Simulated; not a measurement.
# Ti7O16, r2SCAN +U: a self-consistent calculation at fixed positions

Program: an electronic-structure code (development build), plane waves with its own PAW datasets. The cell is a crystal's, with a point defect. It was generated, and needn't be a real material.

## Input

Lengths are in Å, energies in eV and positions fractional. Keys for the starting density, mixing and convergence are left out.

```yaml
crystal:
  lattice:
    - [4.56747767, 4.56747767, 0.0]
    - [-4.56747767, 4.56747767, 0.0]
    - [0.0, 0.0, 5.89204619]
  atoms:
    - { symbol: Ti, position: [0.0, 0.000155066, 0.51293006] }
    - { symbol: Ti, position: [0.5, 0.5, 0.0] }
    - { symbol: Ti, position: [0.5, 0.5, 0.5] }
    - { symbol: Ti, position: [0.500162581, 0.0, 0.263598724] }
    - { symbol: Ti, position: [0.500162581, 0.0, 0.736401276] }
    - { symbol: Ti, position: [0.0, 0.499999701, 0.24953769] }
    - { symbol: Ti, position: [0.0, 0.5, 0.75] }
    - { symbol: O, position: [0.314168201, 0.0, 0.0], spin: 1.0 }
    - { symbol: O, position: [0.304, 0.0, 0.5] }
    - { symbol: O, position: [0.804, 0.5, 0.0] }
    - { symbol: O, position: [0.804, 0.5, 0.5] }
    - { symbol: O, position: [0.685831799, 0.0, 0.0], spin: 1.0 }
    - { symbol: O, position: [0.696, 0.0, 0.5] }
    - { symbol: O, position: [0.196, 0.5, 0.0] }
    - { symbol: O, position: [0.196, 0.5, 0.5] }
    - { symbol: O, position: [0.5, 0.696, 0.25] }
    - { symbol: O, position: [0.5, 0.696, 0.75] }
    - { symbol: O, position: [0.0, 0.20262781, 0.258453839], spin: 1.0 }
    - { symbol: O, position: [0.0, 0.20262781, 0.741546161] }
    - { symbol: O, position: [0.5, 0.304, 0.25] }
    - { symbol: O, position: [0.5, 0.304, 0.75] }
    - { symbol: O, position: [0.0, 0.79737219, 0.258453839], spin: 1.0 }
    - { symbol: O, position: [0.0, 0.79737219, 0.741546161] }
kpoints:
  mp_grid: { grid: [3, 3, 3], shift: [0.0, 0.0, 0.0] }
magnetization:
  spin_polarized: true
scf:
  occupations: { method: gaussian, width: 0.07 }
  lower_state_search: full
hamiltonian:
  pseudopotentials: { kind: paw }
  xc: r2scan
  hubbard:
    projectors: all-electron-ortho-atomic
    sites: [{ species: O, l: p, u_eff: 8.41 }]
basis:
  ecutwfc: 500
```

## Result

- Free energy: -26598.4091 eV per cell, -1156.4526 eV per atom (its zero depends on the PAW datasets)
- Energy extrapolated to zero smearing: -26598.4035 eV per cell
- Valence electrons: 180
- k-points at the start of the run: 14
- Spin: collinear
- Total spin moment of the cell: about 4.1 μB

Electrons near each atom are the smooth valence density's integral over a sphere (radii in Å: Ti 1.40, O 0.95). The spheres may overlap, only waves up to 11 Å⁻¹ are summed, and the values aren't ionic charges. The spin moments are the program's own, from other spheres that don't overlap.

| Atom | Electrons | Spin moment, μB |
|---|---|---|
| Ti 1 | 11.92 | -0.41 |
| Ti 2 | 11.78 | -0.03 |
| Ti 3 | 11.79 | -0.04 |
| Ti 4 | 11.99 | -0.20 |
| Ti 5 | 11.99 | -0.20 |
| Ti 6 | 11.95 | -0.14 |
| Ti 7 | 11.96 | -0.19 |
| O 8 | 5.58 | 0.78 |
| O 9 | 5.97 | 0.03 |
| O 10 | 5.92 | 0.03 |
| O 11 | 5.93 | 0.04 |
| O 12 | 5.58 | 0.78 |
| O 13 | 5.97 | 0.03 |
| O 14 | 5.92 | 0.03 |
| O 15 | 5.93 | 0.04 |
| O 16 | 5.92 | 0.03 |
| O 17 | 5.92 | 0.03 |
| O 18 | 5.58 | 0.78 |
| O 19 | 5.63 | 0.71 |
| O 20 | 5.92 | 0.03 |
| O 21 | 5.92 | 0.03 |
| O 22 | 5.58 | 0.78 |
| O 23 | 5.63 | 0.71 |

Long-wave Fourier components of the smooth valence density, as its integral over the cell times exp(-iG·r), in electrons:

| h k l | d, Å | Re | Im |
|---|---|---|---|
| 0 1 0 | 6.459 | -11.3 | -0.01 |
| 1 0 0 | 6.459 | -11.0 | 0.02 |
| 0 0 1 | 5.892 | -12.9 | 0.84 |
| 1 1 0 | 4.567 | -10.5 | 0.01 |
| 1 -1 0 | 4.567 | -10.5 | 0.02 |
| 0 1 1 | 4.353 | -10.9 | 0.72 |
| 0 1 -1 | 4.353 | -10.9 | -0.70 |
| 1 0 1 | 4.353 | -8.81 | 0.74 |
| 1 0 -1 | 4.353 | -8.74 | -0.76 |
| 1 1 1 | 3.610 | -7.40 | 0.65 |
| 1 1 -1 | 3.610 | -7.26 | -0.63 |
| 1 -1 1 | 3.610 | -7.40 | 0.64 |
| 1 -1 -1 | 3.610 | -7.26 | -0.64 |
| 0 2 0 | 3.230 | 59.6 | -0.01 |

A later search on this cell and these settings reached a state 2.0 meV per atom lower, so the state above isn't the ground state.
